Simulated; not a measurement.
# O6CaBa2W, PBE: a self-consistent calculation at fixed positions

Program: an electronic-structure code (development build), plane waves with its own PAW datasets. The cell is strained, with displaced atoms. It was generated, and needn't be a real material.

## Input

Lengths are in Å, energies in eV and positions fractional. Keys for the starting density, mixing and convergence are left out.

```yaml
crystal:
  lattice:
    - [0.139517, 5.88339, -0.166653]
    - [5.723655, 0.139517, -0.063235]
    - [2.976357, 3.129446, -4.558344]
  atoms:
    - { symbol: O, position: [0.271119, 0.223565, 0.979419] }
    - { symbol: O, position: [0.156976, 0.733188, 0.030912] }
    - { symbol: O, position: [0.777147, 0.797511, 0.944398] }
    - { symbol: O, position: [0.777308, 0.299553, 0.039119] }
    - { symbol: Ca, position: [0.431301, 0.48703, 0.024465] }
    - { symbol: Ba, position: [0.748838, 0.287063, 0.462196] }
    - { symbol: Ba, position: [0.277399, 0.785617, 0.448424] }
    - { symbol: W, position: [0.010642, 0.036357, 0.975737] }
    - { symbol: O, position: [0.250311, 0.279769, 0.522886] }
    - { symbol: O, position: [0.759016, 0.714289, 0.501876] }
kpoints:
  mp_grid: { grid: [4, 4, 4], shift: [0.5, 0.5, 0.5] }
magnetization:
  spin_polarized: false
scf:
  occupations: { method: fermi_dirac }
  lower_state_search: "off"
hamiltonian:
  pseudopotentials: { kind: paw }
  xc: pbe
basis:
  ecutwfc: 420
```

## Result

- Free energy: -27515.4481 eV per cell, -2751.5448 eV per atom (its zero depends on the PAW datasets)
- Energy extrapolated to zero smearing: -27515.4480 eV per cell
- Valence electrons: 80
- k-points at the start of the run: 32
- Spin: not polarised

Electrons near each atom are the smooth valence density's integral over a sphere (radii in Å: O 0.95, Ca 1.40, Ba 1.40, W 1.40). The spheres may overlap, only waves up to 11 Å⁻¹ are summed, and the values aren't ionic charges.

| Atom | Electrons |
|---|---|
| O 1 | 5.76 |
| O 2 | 5.80 |
| O 3 | 5.59 |
| O 4 | 5.65 |
| Ca 5 | 9.02 |
| Ba 6 | 7.45 |
| Ba 7 | 7.37 |
| W 8 | 12.83 |
| O 9 | 5.67 |
| O 10 | 5.58 |

Long-wave Fourier components of the smooth valence density, as the integral over the cell of the density times exp(-iG·r), in electrons:

| h k l | d, Å | Re | Im |
|---|---|---|---|
| 1 0 1 | 5.024 | 7.34 | -1.36 |
| 0 1 1 | 4.849 | 5.10 | 0.66 |
| 1 0 0 | 4.780 | 6.64 | -2.72 |
| 0 1 0 | 4.765 | 0.33 | -2.80 |
| 0 0 1 | 4.438 | 15.9 | -1.81 |
| 1 1 1 | 4.197 | 13.4 | -0.66 |
| 1 -1 0 | 4.003 | 15.8 | -2.14 |
| 1 1 2 | 3.133 | 9.64 | -0.28 |
| 1 -1 1 | 3.008 | 9.39 | 7.87 |
| 1 1 0 | 2.972 | 8.11 | 1.46 |
| 1 -1 -1 | 2.938 | 10.6 | -5.69 |
| 2 0 1 | 2.936 | 11.4 | 2.65 |
| 0 2 1 | 2.859 | 10.4 | -0.98 |
| 1 0 2 | 2.701 | 1.89 | -0.39 |

This state isn't known to be the ground state.
